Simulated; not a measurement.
# Cs2Cr2Cl5Au, PBE with spin-orbit coupling: a self-consistent calculation at fixed positions

Program: an electronic-structure code (development build), plane waves with its own PAW datasets. The cell is a crystal's, with a point defect. It was generated, and needn't be a real material.

## Input

Lengths are in Å, energies in eV and positions fractional. Keys for the starting density, mixing and convergence are left out.

```yaml
crystal:
  lattice:
    - [3.66003, 6.266209, -0.005407]
    - [-3.617336, 6.24156, 0.007831]
    - [-0.011355, 0.0012, 6.187127]
  atoms:
    - { symbol: Cs, position: [0.357061, 0.328691, 0.760901] }
    - { symbol: Cs, position: [0.687402, 0.643774, 0.245578] }
    - { symbol: Cr, position: [0.9806, 0.98311, 0.001356] }
    - { symbol: Cr, position: [0.001508, 0.005309, 0.521466] }
    - { symbol: Cl, position: [0.16055, 0.683269, 0.277191] }
    - { symbol: Au, position: [0.311963, 0.840998, 0.769768] }
    - { symbol: Cl, position: [0.136018, 0.153804, 0.285522] }
    - { symbol: Cl, position: [0.84389, 0.322662, 0.77888] }
    - { symbol: Cl, position: [0.671935, 0.18135, 0.250805] }
    - { symbol: Cl, position: [0.824628, 0.86133, 0.740406] }
kpoints:
  mp_grid: { grid: [3, 3, 3], shift: [0.5, 0.0, 0.5] }
magnetization:
  noncollinear: true
  spin_orbit: true
scf:
  occupations: { method: fermi_dirac }
hamiltonian:
  pseudopotentials: { kind: paw_fr }
  xc: pbe
basis:
  ecutwfc: 420
```

## Result

- Free energy: -36697.7957 eV per cell, -3669.7796 eV per atom (its zero depends on the PAW datasets)
- Energy extrapolated to zero smearing: -36697.5582 eV per cell
- Valence electrons: 100
- k-points at the start of the run: 14
- Spin: spinor wavefunctions, with every site's spin moment under 0.01 μB

Electrons near each atom are the smooth valence density's integral over a sphere (radii in Å: Cs 1.40, Cr 1.40, Cl 1.28, Au 1.40). The spheres may overlap, only waves up to 11 Å⁻¹ are summed, and the values aren't ionic charges.

| Atom | Electrons |
|---|---|
| Cs 1 | 6.69 |
| Cs 2 | 6.68 |
| Cr 3 | 13.12 |
| Cr 4 | 13.25 |
| Cl 5 | 6.20 |
| Au 6 | 17.84 |
| Cl 7 | 6.25 |
| Cl 8 | 6.21 |
| Cl 9 | 6.21 |
| Cl 10 | 6.25 |

Long-wave Fourier components of the smooth valence density, as its integral over the cell times exp(-iG·r), in electrons:

| h k l | d, Å | Re | Im |
|---|---|---|---|
| 1 0 0 | 6.309 | 22.2 | -7.31 |
| 0 1 0 | 6.271 | 31.5 | 8.72 |
| 1 1 0 | 6.254 | 34.6 | -6.95 |
| 0 0 1 | 6.187 | 1.18 | 12.4 |
| 1 0 -1 | 4.424 | -12.3 | 5.54 |
| 0 1 1 | 4.412 | -7.52 | 10.5 |
| 1 0 1 | 4.411 | 8.68 | -2.14 |
| 1 1 1 | 4.399 | 7.23 | 7.39 |
| 1 1 -1 | 4.397 | -5.10 | -5.41 |
| 0 1 -1 | 4.397 | 7.31 | -6.41 |
| 1 -1 0 | 3.639 | 10.9 | -2.89 |
| 2 1 0 | 3.628 | 11.0 | -3.07 |
| 1 2 0 | 3.607 | 29.0 | 2.69 |
| 2 0 0 | 3.154 | -0.81 | 7.78 |

This state isn't known to be the ground state.
